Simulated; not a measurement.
# Mg4Sb4Sr2, r2SCAN: a self-consistent calculation at fixed positions

Program: an electronic-structure code (development build), plane waves with its own PAW datasets. The cell is strained, with displaced atoms. It was generated, and needn't be a real material.

## Input

Lengths are in Å, energies in eV and positions fractional. Keys for the starting density, mixing and convergence are left out.

```yaml
crystal:
  lattice:
    - [6.885287, 3.945663, -0.016776]
    - [-2.329573, 4.00538, 0.011476]
    - [4.583896, -0.021369, 7.590751]
  atoms:
    - { symbol: Mg, position: [0.344777, 0.326718, 0.644224] }
    - { symbol: Mg, position: [0.850902, 0.837329, 0.633575] }
    - { symbol: Mg, position: [0.146783, 0.198926, 0.380068] }
    - { symbol: Mg, position: [0.656113, 0.692617, 0.364225] }
    - { symbol: Sb, position: [0.037818, 0.623582, 0.248701] }
    - { symbol: Sb, position: [0.544907, 0.125036, 0.262041] }
    - { symbol: Sb, position: [0.449959, 0.86499, 0.755375] }
    - { symbol: Sb, position: [0.967806, 0.382866, 0.730777] }
    - { symbol: Sr, position: [0.015408, 0.016514, 0.002043] }
    - { symbol: Sr, position: [0.499749, 0.488472, 0.999035] }
kpoints:
  mp_grid: { grid: [3, 4, 3], shift: [0.5, 0.0, 0.0] }
magnetization:
  spin_polarized: false
scf:
  occupations: { method: gaussian, width: 0.0503 }
  lower_state_search: "off"
hamiltonian:
  pseudopotentials: { kind: paw }
  xc: r2scan
basis:
  ecutwfc: 500
```

## Result

- Free energy: -40821.1287 eV per cell, -4082.1129 eV per atom (its zero depends on the PAW datasets)
- Energy extrapolated to zero smearing: -40821.1287 eV per cell
- Valence electrons: 120
- k-points at the start of the run: 19
- Spin: not polarised

Electrons near each atom are the smooth valence density's integral over a sphere (radii in Å: Mg 1.40, Sb 1.40, Sr 1.40). The spheres may overlap, only waves up to 11 Å⁻¹ are summed, and the values aren't ionic charges.

| Atom | Electrons |
|---|---|
| Mg 1 | 8.97 |
| Mg 2 | 8.93 |
| Mg 3 | 8.95 |
| Mg 4 | 8.96 |
| Sb 5 | 13.37 |
| Sb 6 | 13.35 |
| Sb 7 | 13.38 |
| Sb 8 | 13.40 |
| Sr 9 | 8.06 |
| Sr 10 | 8.03 |

Long-wave Fourier components of the smooth valence density, as the integral over the cell of the density times exp(-iG·r), in electrons:

| h k l | d, Å | Re | Im |
|---|---|---|---|
| 0 0 1 | 7.605 | -9.74 | 0.70 |
| 1 0 0 | 7.048 | 1.22 | -1.60 |
| 1 0 1 | 7.023 | 1.15 | -1.53 |
| 0 1 0 | 4.439 | -0.84 | -0.71 |
| 0 1 -1 | 4.426 | 0.18 | 1.52 |
| 1 0 -1 | 4.280 | -4.66 | -1.24 |
| 1 0 2 | 4.264 | 1.17 | -5.66 |
| 1 -1 1 | 4.013 | -24.8 | -1.29 |
| 1 1 0 | 3.990 | -25.8 | 0.54 |
| 2 0 1 | 3.968 | -26.3 | -0.75 |
| 0 0 2 | 3.802 | -33.8 | -0.30 |
| 1 -1 0 | 3.558 | 5.27 | 2.53 |
| 1 -1 2 | 3.539 | 38.6 | -0.40 |
| 1 1 1 | 3.537 | 37.6 | 0.72 |

This state isn't known to be the ground state.
